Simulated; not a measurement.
# SnRb2I6, PBE: a self-consistent calculation at fixed positions

Program: an electronic-structure code (development build), plane waves with its own PAW datasets. The cell is strained, with displaced atoms. It was generated, and needn't be a real material.

## Input

Lengths are in Å, energies in eV and positions fractional. Keys for the starting density, mixing and convergence are left out.

```yaml
crystal:
  lattice:
    - [0.077343, 5.839632, 5.791705]
    - [5.790269, 0.047815, 5.821234]
    - [5.766429, 5.84532, 0.071656]
  atoms:
    - { symbol: Sn, position: [0.011173, 0.003211, 0.998282] }
    - { symbol: Rb, position: [0.242772, 0.236927, 0.240285] }
    - { symbol: Rb, position: [0.746637, 0.753688, 0.760581] }
    - { symbol: I, position: [0.752349, 0.247705, 0.251375] }
    - { symbol: I, position: [0.245706, 0.758205, 0.250626] }
    - { symbol: I, position: [0.250682, 0.747036, 0.753563] }
    - { symbol: I, position: [0.775718, 0.233332, 0.741625] }
    - { symbol: I, position: [0.241494, 0.241385, 0.764952] }
    - { symbol: I, position: [0.754057, 0.765006, 0.238012] }
kpoints:
  mp_grid: { grid: [3, 3, 3], shift: [0.5, 0.5, 0.0] }
magnetization:
  spin_polarized: false
scf:
  occupations: { method: fermi_dirac }
  lower_state_search: "off"
hamiltonian:
  pseudopotentials: { kind: paw }
  xc: pbe
basis:
  ecutwfc: 420
```

## Result

- Free energy: -57643.9435 eV per cell, -6404.8826 eV per atom (its zero depends on the PAW datasets)
- Energy extrapolated to zero smearing: -57643.9355 eV per cell
- Valence electrons: 134
- k-points at the start of the run: 14
- Spin: not polarised

Electrons near each atom are the smooth valence density's integral over a sphere (radii in Å: Sn 1.40, Rb 1.40, I 1.40). The spheres may overlap, only waves up to 11 Å⁻¹ are summed, and the values aren't ionic charges.

| Atom | Electrons |
|---|---|
| Sn 1 | 12.18 |
| Rb 2 | 7.43 |
| Rb 3 | 7.43 |
| I 4 | 15.11 |
| I 5 | 15.11 |
| I 6 | 15.10 |
| I 7 | 15.11 |
| I 8 | 15.14 |
| I 9 | 15.10 |

Long-wave Fourier components of the smooth valence density, as the integral over the cell of the density times exp(-iG·r), in electrons:

| h k l | d, Å | Re | Im |
|---|---|---|---|
| 1 1 1 | 6.745 | 10.7 | -1.02 |
| 0 1 0 | 6.672 | 17.5 | -0.18 |
| 0 0 1 | 6.634 | 15.0 | 0.06 |
| 1 0 0 | 6.625 | 16.5 | -0.97 |
| 1 0 1 | 5.818 | 26.9 | -0.47 |
| 1 1 0 | 5.770 | 27.0 | -2.73 |
| 0 1 1 | 5.739 | 26.6 | 0.11 |
| 2 1 1 | 4.112 | -4.14 | 1.24 |
| 1 2 1 | 4.105 | -4.34 | 0.94 |
| 1 1 2 | 4.105 | -4.43 | -0.27 |
| 0 1 -1 | 4.082 | -3.74 | 1.07 |
| 1 -1 0 | 4.067 | -3.65 | 3.37 |
| 1 0 -1 | 4.034 | -4.22 | -3.39 |
| 2 1 2 | 3.523 | 9.49 | -1.00 |

This state isn't known to be the ground state.
